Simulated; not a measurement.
# I6Ni4K2, a composed functional: a self-consistent calculation at fixed positions

Program: an electronic-structure code (development build), plane waves with its own PAW datasets. The cell is a known structure type with other elements put in, at an estimated volume. It was generated, and needn't be a real material.

## Input

Lengths are in Å, energies in eV and positions fractional. Keys for the starting density, mixing and convergence are left out.

```yaml
crystal:
  lattice:
    - [5.165213, 6.46426, 0.0]
    - [5.165213, -6.46426, 0.0]
    - [0.0, 0.0, -5.971094]
  atoms:
    - { symbol: I, position: [0.5975, 0.8369, 0.75] }
    - { symbol: I, position: [0.4025, 0.1631, 0.25] }
    - { symbol: I, position: [0.8369, 0.5975, 0.25] }
    - { symbol: I, position: [0.1631, 0.4025, 0.75] }
    - { symbol: I, position: [0.1203, 0.8797, 0.75] }
    - { symbol: I, position: [0.8797, 0.1203, 0.25] }
    - { symbol: Ni, position: [0.851, 0.851, 0.0] }
    - { symbol: Ni, position: [0.149, 0.149, 0.5] }
    - { symbol: Ni, position: [0.149, 0.149, 0.0] }
    - { symbol: Ni, position: [0.851, 0.851, 0.5] }
    - { symbol: K, position: [0.6723, 0.3277, 0.75] }
    - { symbol: K, position: [0.3277, 0.6723, 0.25] }
kpoints:
  mp_grid: { grid: [3, 3, 3], shift: [0.5, 0.5, 0.0] }
magnetization:
  spin_polarized: false
scf:
  occupations: { method: cold, width: 0.0248 }
  lower_state_search: "off"
hamiltonian:
  pseudopotentials: { kind: paw }
  xc:
    exchange: { pbe: { weight: 1.0, kappa: 0.534, mu: 0.2625 } }
    correlation: pbe
basis:
  ecutwfc: 420
```

## Result

- Free energy: -71730.1627 eV per cell, -5977.5136 eV per atom (its zero depends on the PAW datasets)
- Energy extrapolated to zero smearing: -71730.1632 eV per cell
- Valence electrons: 192
- k-points at the start of the run: 8
- Spin: not polarised

Electrons near each atom are the smooth valence density's integral over a sphere (radii in Å: I 1.40, Ni 1.38, K 1.40). The spheres may overlap, only waves up to 11 Å⁻¹ are summed, and the values aren't ionic charges.

| Atom | Electrons |
|---|---|
| I 1 | 15.15 |
| I 2 | 15.15 |
| I 3 | 15.15 |
| I 4 | 15.15 |
| I 5 | 15.12 |
| I 6 | 15.12 |
| Ni 7 | 17.49 |
| Ni 8 | 17.49 |
| Ni 9 | 17.49 |
| Ni 10 | 17.49 |
| K 11 | 7.75 |
| K 12 | 7.75 |

Long-wave Fourier components of the smooth valence density, as its integral over the cell times exp(-iG·r), in electrons:

| h k l | d, Å | Re | Im |
|---|---|---|---|
| 0 1 0 | 8.070 | 46.7 | 0.00 |
| 1 0 0 | 8.070 | 46.7 | 0.00 |
| 1 -1 0 | 6.464 | 64.5 | 0.00 |
| 1 1 0 | 5.165 | -28.9 | 0.00 |
| 0 1 1 | 4.800 | -14.2 | 0.00 |
| 0 1 -1 | 4.800 | 14.2 | 0.00 |
| 1 0 1 | 4.800 | 14.2 | 0.00 |
| 1 0 -1 | 4.800 | -14.2 | 0.00 |
| 1 -1 1 | 4.386 | -15.5 | 0.00 |
| 1 -1 -1 | 4.386 | 15.5 | 0.00 |
| 0 2 0 | 4.035 | -26.5 | 0.00 |
| 2 0 0 | 4.035 | -26.5 | 0.00 |
| 1 -2 0 | 3.977 | 38.8 | 0.00 |
| 2 -1 0 | 3.977 | 38.8 | 0.00 |

This state isn't known to be the ground state.
